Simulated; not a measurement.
# WCu2Se4, PBE with spin-orbit coupling: a self-consistent calculation at fixed positions

Program: an electronic-structure code (development build), plane waves with its own PAW datasets. The cell is a known structure type with other elements put in, then strained and with its atoms displaced. It was generated, and needn't be a real material.

## Input

Lengths are in Å, energies in eV and positions fractional. Keys for the starting density, mixing and convergence are left out.

```yaml
crystal:
  lattice:
    - [0.064011, 5.909378, 0.134507]
    - [5.692766, 0.064011, -0.086123]
    - [2.958027, 2.862315, -5.358757]
  atoms:
    - { symbol: W, position: [0.965642, 0.967683, 0.0125], spin: 1, spin_axis: [0.43776, 0.4236, -0.79305] }
    - { symbol: Cu, position: [0.989782, 0.513422, 0.977706], spin: 1, spin_axis: [0.43776, 0.4236, -0.79305] }
    - { symbol: Cu, position: [0.49588, 0.958622, 0.004461], spin: 1, spin_axis: [0.43776, 0.4236, -0.79305] }
    - { symbol: Se, position: [0.322915, 0.358044, 0.770186] }
    - { symbol: Se, position: [0.617592, 0.112258, 0.265834] }
    - { symbol: Se, position: [0.880122, 0.88631, 0.770322] }
    - { symbol: Se, position: [0.075383, 0.64751, 0.2721] }
kpoints:
  mp_grid: { grid: [4, 4, 4], shift: [0.0, 0.0, 0.0] }
magnetization:
  noncollinear: true
  spin_orbit: true
scf:
  occupations: { method: fermi_dirac }
hamiltonian:
  pseudopotentials: { kind: paw_fr }
  xc: pbe
basis:
  ecutwfc: 420
```

## Result

- Free energy: -45537.9597 eV per cell, -6505.4228 eV per atom (its zero depends on the PAW datasets)
- Energy extrapolated to zero smearing: -45537.9582 eV per cell
- Valence electrons: 116
- k-points at the start of the run: 64
- Spin: spinor wavefunctions, with every site's spin moment under 0.01 μB

Electrons near each atom are the smooth valence density's integral over a sphere (radii in Å: W 1.40, Cu 1.40, Se 1.40). The spheres may overlap, only waves up to 11 Å⁻¹ are summed, and the values aren't ionic charges.

| Atom | Electrons |
|---|---|
| W 1 | 12.96 |
| Cu 2 | 18.80 |
| Cu 3 | 18.52 |
| Se 4 | 15.08 |
| Se 5 | 15.00 |
| Se 6 | 15.61 |
| Se 7 | 15.31 |

Long-wave Fourier components of the smooth valence density, as its integral over the cell times exp(-iG·r), in electrons:

| h k l | d, Å | Re | Im |
|---|---|---|---|
| 0 0 1 | 5.377 | 45.7 | 1.00 |
| 1 0 0 | 5.279 | 16.8 | 3.06 |
| 0 1 1 | 5.094 | 14.4 | 2.90 |
| 1 0 1 | 5.077 | 16.2 | 6.48 |
| 0 1 0 | 4.967 | 13.9 | 8.30 |
| 1 1 1 | 4.145 | -21.8 | -3.03 |
| 1 -1 0 | 4.050 | -21.2 | -0.38 |
| 1 -1 -1 | 3.322 | -8.89 | -39.7 |
| 1 1 0 | 3.299 | -29.4 | 44.1 |
| 1 1 2 | 3.267 | -25.6 | -49.9 |
| 1 -1 1 | 3.155 | -23.0 | 43.1 |
| 1 0 -1 | 3.129 | 2.34 | -1.58 |
| 0 1 2 | 3.076 | 3.46 | 0.55 |
| 1 0 2 | 3.003 | 2.28 | 7.54 |

This state isn't known to be the ground state.
